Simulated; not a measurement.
# Cs2Pr2Zn2Te6, PBE: a self-consistent calculation at fixed positions

Program: an electronic-structure code (development build), plane waves with its own PAW datasets. The cell matches entry 4312029 of the Crystallography Open Database, at 1.015 times its volume per atom.

## Input

Lengths are in Å, energies in eV and positions fractional. Keys for the starting density, mixing and convergence are left out.

```yaml
crystal:
  lattice:
    - [2.25597247, 8.36492642, 0.0]
    - [2.25597247, -8.36492642, 0.0]
    - [0.0, 0.0, -11.98877315]
  atoms:
    - { symbol: Cs, position: [0.74268, 0.25732, 0.75] }
    - { symbol: Cs, position: [0.25732, 0.74268, 0.25] }
    - { symbol: Pr, position: [0.0, 0.0, 0.0] }
    - { symbol: Pr, position: [0.0, 0.0, 0.5] }
    - { symbol: Zn, position: [0.45997, 0.54003, 0.75] }
    - { symbol: Zn, position: [0.54003, 0.45997, 0.25] }
    - { symbol: Te, position: [0.37414, 0.62586, 0.9369] }
    - { symbol: Te, position: [0.62586, 0.37414, 0.4369] }
    - { symbol: Te, position: [0.62586, 0.37414, 0.0631] }
    - { symbol: Te, position: [0.37414, 0.62586, 0.5631] }
    - { symbol: Te, position: [0.0589, 0.9411, 0.75] }
    - { symbol: Te, position: [0.9411, 0.0589, 0.25] }
  symmetry: { detect: false, time_reversal: true }
kpoints:
  mp_grid: { grid: [4, 4, 2], shift: [0.0, 0.0, 0.0] }
magnetization:
  spin_polarized: true
scf:
  occupations: { method: fermi_dirac }
  lower_state_search: "off"
hamiltonian:
  pseudopotentials: { kind: paw }
  xc: pbe
basis:
  ecutwfc: 420
```

## Result

- Free energy: -73741.8669 eV per cell, -6145.1556 eV per atom (its zero depends on the PAW datasets)
- Energy extrapolated to zero smearing: -73741.6996 eV per cell
- Valence electrons: 164
- k-points at the start of the run: 20
- Spin: collinear
- Total spin moment of the cell: about 4.0 μB

Electrons near each atom are the smooth valence density's integral over a sphere (radii in Å: Cs 1.40, Pr 1.40, Zn 1.40, Te 1.40). The spheres may overlap, only waves up to 11 Å⁻¹ are summed, and the values aren't ionic charges. The spin moments are the program's own, from other spheres that don't overlap.

| Atom | Electrons | Spin moment, μB |
|---|---|---|
| Cs 1 | 6.69 | 0.00 |
| Cs 2 | 6.69 | 0.00 |
| Pr 3 | 10.39 | 2.10 |
| Pr 4 | 10.39 | 2.10 |
| Zn 5 | 11.15 | 0.00 |
| Zn 6 | 11.15 | 0.00 |
| Te 7 | 14.19 | -0.03 |
| Te 8 | 14.19 | -0.03 |
| Te 9 | 14.19 | -0.03 |
| Te 10 | 14.19 | -0.03 |
| Te 11 | 14.19 | -0.02 |
| Te 12 | 14.19 | -0.02 |

Long-wave Fourier components of the smooth valence density, as its integral over the cell times exp(-iG·r), in electrons:

| h k l | d, Å | Re | Im |
|---|---|---|---|
| 1 -1 0 | 8.365 | 48.7 | 0.00 |
| 1 -1 1 | 6.860 | -12.2 | 0.00 |
| 1 -1 -1 | 6.860 | 12.2 | 0.00 |
| 0 0 2 | 5.994 | -3.05 | 0.00 |
| 1 -1 2 | 4.872 | -7.95 | 0.00 |
| 1 -1 -2 | 4.872 | -7.95 | 0.00 |
| 0 1 0 | 4.356 | -14.6 | 0.00 |
| 1 0 0 | 4.356 | -14.6 | 0.00 |
| 2 -2 0 | 4.183 | -9.55 | 0.00 |
| 0 1 1 | 4.094 | -16.7 | 0.00 |
| 0 1 -1 | 4.094 | 16.7 | 0.00 |
| 1 0 1 | 4.094 | 16.7 | 0.00 |
| 1 0 -1 | 4.094 | -16.7 | 0.00 |
| 2 -2 1 | 3.949 | 5.64 | 0.00 |

This state isn't known to be the ground state. An open f shell has many self-consistent states, and a run often ends in a higher one.
